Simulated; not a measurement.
# PdVO2, a composed functional: a self-consistent calculation at fixed positions

Program: an electronic-structure code (development build), plane waves with its own PAW datasets. The cell is a known structure type with other elements put in, at an estimated volume. It was generated, and needn't be a real material.

## Input

Lengths are in Å, energies in eV and positions fractional. Keys for the starting density, mixing and convergence are left out.

```yaml
crystal:
  lattice:
    - [1.44408, 2.501217, 0.0]
    - [-1.44408, 2.501217, 0.0]
    - [0.0, -1.667478, 6.050414]
  atoms:
    - { symbol: Pd, position: [0.0, 0.0, 0.0], spin: 1.0 }
    - { symbol: V, position: [0.5, 0.5, 0.5], spin: 2.0 }
    - { symbol: O, position: [0.11215, 0.11215, 0.33645] }
    - { symbol: O, position: [0.88785, 0.88785, 0.66355] }
kpoints:
  mp_grid: { grid: [4, 4, 2], shift: [0, 0, 0] }
magnetization:
  spin_polarized: true
scf:
  occupations: { method: cold, width: 0.0523 }
hamiltonian:
  pseudopotentials: { kind: paw }
  xc: { preset: r2scan0, exx: 0.167 }
basis:
  ecutwfc: 500
```

## Result

The hybrid ran on the mesh above. Its free energy and density were then corrected to a 7×7×3 mesh, by adding the change that an r2SCAN run showed between the two meshes.

- Free energy: -11039.6186 eV per cell, -2759.9047 eV per atom (its zero depends on the PAW datasets)
- Valence electrons: 43
- Spin: collinear
- Total spin moment of the cell: about 1.9 μB

Electrons near each atom are the smooth valence density's integral over a sphere (radii in Å: Pd 1.40, V 1.40, O 0.95). The spheres may overlap, only waves up to 11 Å⁻¹ are summed, and the values aren't ionic charges. The spin moments are the program's own, from other spheres that don't overlap.

| Atom | Electrons | Spin moment, μB |
|---|---|---|
| Pd 1 | 17.34 | 0.21 |
| V 2 | 13.45 | 1.45 |
| O 3 | 5.89 | 0.03 |
| O 4 | 5.89 | 0.03 |

Long-wave Fourier components of the smooth valence density, as its integral over the cell times exp(-iG·r), in electrons:

| h k l | d, Å | Re | Im |
|---|---|---|---|
| 0 0 1 | 6.050 | -1.12 | 0.00 |
| 0 0 2 | 3.025 | 16.0 | 0.00 |
| 0 1 0 | 2.478 | 8.55 | 0.00 |
| 1 0 0 | 2.478 | 8.54 | 0.00 |
| 1 1 -1 | 2.478 | 8.51 | 0.00 |
| 0 1 -1 | 2.411 | 17.5 | 0.00 |
| 1 0 -1 | 2.411 | 17.5 | 0.00 |
| 1 1 0 | 2.411 | 17.6 | 0.00 |
| 0 1 1 | 2.191 | 8.24 | 0.00 |
| 1 0 1 | 2.191 | 8.25 | 0.00 |
| 1 1 -2 | 2.191 | 8.26 | 0.00 |
| 0 1 -2 | 2.060 | -4.00 | 0.00 |
| 1 0 -2 | 2.060 | -4.04 | 0.00 |
| 1 1 1 | 2.060 | -4.13 | 0.00 |

This state isn't known to be the ground state. A hybrid can settle in a wrong state on a partly filled d or f shell, so these values are doubtful.
